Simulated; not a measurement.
# H9Rb3Mg3, r2SCAN: a self-consistent calculation at fixed positions

Program: an electronic-structure code (development build), plane waves with its own PAW datasets. The cell is a known structure type with other elements put in, at an estimated volume. It was generated, and needn't be a real material.

## Input

Lengths are in Å, energies in eV and positions fractional. Keys for the starting density, mixing and convergence are left out.

```yaml
crystal:
  lattice:
    - [3.089743, 5.35159, 0.0]
    - [-3.089743, 5.35159, 0.0]
    - [-3.089743, 1.78386, 7.371003]
  atoms:
    - { symbol: H, position: [0.6976, 0.0188, 0.6788] }
    - { symbol: H, position: [0.2836, 0.0188, 0.6788] }
    - { symbol: H, position: [0.6976, 0.6048, 0.6788] }
    - { symbol: H, position: [0.7164, 0.9812, 0.3212] }
    - { symbol: H, position: [0.3024, 0.9812, 0.3212] }
    - { symbol: H, position: [0.3024, 0.3952, 0.3212] }
    - { symbol: H, position: [0.5, 0.5, 0.0] }
    - { symbol: H, position: [0.0, 0.5, 0.0] }
    - { symbol: H, position: [0.5, 0.0, 0.0] }
    - { symbol: Rb, position: [0.0, 0.0, 0.0] }
    - { symbol: Rb, position: [0.2111, 0.5778, 0.6333] }
    - { symbol: Rb, position: [0.7889, 0.4222, 0.3667] }
    - { symbol: Mg, position: [0.5, 0.0, 0.5] }
    - { symbol: Mg, position: [0.376, 0.248, 0.128] }
    - { symbol: Mg, position: [0.624, 0.752, 0.872] }
kpoints:
  mp_grid: { grid: [4, 4, 3], shift: [0.0, 0.0, 0.5] }
magnetization:
  spin_polarized: false
scf:
  occupations: { method: fermi_dirac, width: 0.0102 }
  lower_state_search: "off"
hamiltonian:
  pseudopotentials: { kind: paw }
  xc: r2scan
basis:
  ecutwfc: 500
```

## Result

- Free energy: -15761.5438 eV per cell, -1050.7696 eV per atom (its zero depends on the PAW datasets)
- Energy extrapolated to zero smearing: -15761.5438 eV per cell
- Valence electrons: 66
- k-points at the start of the run: 17
- Spin: not polarised

Electrons near each atom are the smooth valence density's integral over a sphere (radii in Å: H 0.66, Rb 1.40, Mg 1.40). The spheres may overlap, only waves up to 11 Å⁻¹ are summed, and the values aren't ionic charges.

| Atom | Electrons |
|---|---|
| H 1 | 0.66 |
| H 2 | 0.66 |
| H 3 | 0.66 |
| H 4 | 0.66 |
| H 5 | 0.66 |
| H 6 | 0.66 |
| H 7 | 0.66 |
| H 8 | 0.66 |
| H 9 | 0.66 |
| Rb 10 | 7.46 |
| Rb 11 | 7.46 |
| Rb 12 | 7.46 |
| Mg 13 | 9.12 |
| Mg 14 | 8.93 |
| Mg 15 | 8.93 |

Long-wave Fourier components of the smooth valence density, as the integral over the cell of the density times exp(-iG·r), in electrons:

| h k l | d, Å | Re | Im |
|---|---|---|---|
| 0 0 1 | 7.371 | 1.29 | 0.00 |
| 0 1 1 | 5.201 | -13.6 | 0.00 |
| 1 0 0 | 5.201 | -13.6 | 0.00 |
| 1 1 0 | 5.201 | -13.6 | 0.00 |
| 0 1 0 | 4.817 | 5.20 | 0.00 |
| 1 0 -1 | 4.817 | 5.20 | 0.00 |
| 1 1 1 | 4.817 | 5.20 | 0.00 |
| 1 0 1 | 3.845 | 1.92 | 0.00 |
| 0 1 2 | 3.845 | 1.92 | 0.00 |
| 1 1 -1 | 3.845 | 1.92 | 0.00 |
| 0 0 2 | 3.686 | 10.3 | 0.00 |
| 0 1 -1 | 3.409 | 16.1 | 0.00 |
| 1 0 -2 | 3.409 | 16.1 | 0.00 |
| 1 1 2 | 3.409 | 16.1 | 0.00 |

This state isn't known to be the ground state.
